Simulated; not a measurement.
# Ru3Zr3Si3, PBE with spin-orbit coupling: a self-consistent calculation at fixed positions

Program: an electronic-structure code (development build), plane waves with its own PAW datasets. The cell is strained, with displaced atoms. It was generated, and needn't be a real material.

## Input

Lengths are in Å, energies in eV and positions fractional. Keys for the starting density, mixing and convergence are left out.

```yaml
crystal:
  lattice:
    - [3.297734, 5.76396, -0.018461]
    - [-3.294191, 5.761915, 0.008859]
    - [-0.015008, -0.003045, 3.617754]
  atoms:
    - { symbol: Ru, position: [0.235574, 0.762407, 0.005405] }
    - { symbol: Ru, position: [0.739846, 0.002026, 0.018432] }
    - { symbol: Ru, position: [0.006307, 0.24647, 0.017391] }
    - { symbol: Zr, position: [0.576253, 0.412075, 0.510635] }
    - { symbol: Zr, position: [0.411922, 0.9966, 0.509275] }
    - { symbol: Zr, position: [0.992907, 0.59181, 0.514449] }
    - { symbol: Si, position: [0.019312, 0.974749, 0.505061] }
    - { symbol: Si, position: [0.320194, 0.343653, 0.994634] }
    - { symbol: Si, position: [0.669577, 0.66135, 0.972075] }
kpoints:
  mp_grid: { grid: [3, 3, 5], shift: [0.0, 0.0, 0.5] }
magnetization:
  noncollinear: true
  spin_orbit: true
scf:
  occupations: { method: fermi_dirac }
hamiltonian:
  pseudopotentials: { kind: paw_fr }
  xc: pbe
basis:
  ecutwfc: 420
```

## Result

- Free energy: -32110.0843 eV per cell, -3567.7871 eV per atom (its zero depends on the PAW datasets)
- Energy extrapolated to zero smearing: -32110.0152 eV per cell
- Valence electrons: 96
- k-points at the start of the run: 23
- Spin: spinor wavefunctions, with every site's spin moment under 0.01 μB

Electrons near each atom are the smooth valence density's integral over a sphere (radii in Å: Ru 1.40, Zr 1.40, Si 1.40). The spheres may overlap, only waves up to 11 Å⁻¹ are summed, and the values aren't ionic charges.

| Atom | Electrons |
|---|---|
| Ru 1 | 15.58 |
| Ru 2 | 15.38 |
| Ru 3 | 15.39 |
| Zr 4 | 10.18 |
| Zr 5 | 10.24 |
| Zr 6 | 10.30 |
| Si 7 | 4.27 |
| Si 8 | 3.97 |
| Si 9 | 3.93 |

Long-wave Fourier components of the smooth valence density, as its integral over the cell times exp(-iG·r), in electrons:

| h k l | d, Å | Re | Im |
|---|---|---|---|
| 1 1 0 | 5.763 | 6.02 | 0.58 |
| 1 0 0 | 5.724 | 7.26 | -1.16 |
| 0 1 0 | 5.721 | 8.24 | 0.70 |
| 0 0 1 | 3.618 | 13.6 | -0.90 |
| 2 1 0 | 3.320 | -14.8 | -10.6 |
| 1 2 0 | 3.318 | -13.9 | 7.79 |
| 1 -1 0 | 3.296 | -14.0 | 6.09 |
| 1 0 -1 | 3.069 | 11.7 | 1.04 |
| 0 1 1 | 3.066 | 11.5 | -2.32 |
| 1 1 -1 | 3.066 | 11.0 | 0.57 |
| 1 1 1 | 3.062 | 11.2 | -0.89 |
| 0 1 -1 | 3.049 | 13.5 | 1.22 |
| 1 0 1 | 3.047 | 12.8 | -1.45 |
| 2 2 0 | 2.881 | 1.27 | 0.70 |

This state isn't known to be the ground state.
